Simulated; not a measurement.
# TeY, PBE: a self-consistent calculation at fixed positions

Program: an electronic-structure code (development build), plane waves with its own PAW datasets. The cell is a known structure type with other elements put in, at an estimated volume. It was generated, and needn't be a real material.

## Input

Lengths are in Å, energies in eV and positions fractional. Keys for the starting density, mixing and convergence are left out.

```yaml
crystal:
  lattice:
    - [3.986392, 0.0, 0.0]
    - [0.0, 3.986392, 0.0]
    - [0.0, 0.0, 3.986392]
  atoms:
    - { symbol: Te, position: [0.0, 0.0, 0.0] }
    - { symbol: "Y", position: [0.5, 0.5, 0.5] }
kpoints:
  mp_grid: { grid: [5, 5, 5], shift: [0.0, 0.0, 0.0] }
magnetization:
  spin_polarized: false
scf:
  occupations: { method: fermi_dirac, width: 0.0367 }
  lower_state_search: "off"
hamiltonian:
  pseudopotentials: { kind: paw }
  xc: pbe
basis:
  ecutwfc: 420
```

## Result

- Free energy: -10830.7647 eV per cell, -5415.3823 eV per atom (its zero depends on the PAW datasets)
- Energy extrapolated to zero smearing: -10830.7559 eV per cell
- Valence electrons: 27
- k-points at the start of the run: 10
- Spin: not polarised

Electrons near each atom are the smooth valence density's integral over a sphere (radii in Å: Te 1.40, Y 1.40). The spheres may overlap, only waves up to 11 Å⁻¹ are summed, and the values aren't ionic charges.

| Atom | Electrons |
|---|---|
| Te 1 | 14.12 |
| Y 2 | 8.72 |

Long-wave Fourier components of the smooth valence density, as its integral over the cell times exp(-iG·r), in electrons:

| h k l | d, Å | Re | Im |
|---|---|---|---|
| 0 0 1 | 3.986 | 4.80 | 0.00 |
| 0 1 0 | 3.986 | 4.80 | 0.00 |
| 1 0 0 | 3.986 | 4.80 | 0.00 |
| 0 1 1 | 2.819 | 13.7 | 0.00 |
| 0 1 -1 | 2.819 | 13.7 | 0.00 |
| 1 0 1 | 2.819 | 13.7 | 0.00 |
| 1 0 -1 | 2.819 | 13.7 | 0.00 |
| 1 1 0 | 2.819 | 13.7 | 0.00 |
| 1 -1 0 | 2.819 | 13.7 | 0.00 |
| 1 1 1 | 2.301 | 3.42 | 0.00 |
| 1 1 -1 | 2.301 | 3.42 | 0.00 |
| 1 -1 1 | 2.301 | 3.42 | 0.00 |
| 1 -1 -1 | 2.301 | 3.42 | 0.00 |
| 0 0 2 | 1.993 | 8.77 | 0.00 |

This state isn't known to be the ground state.
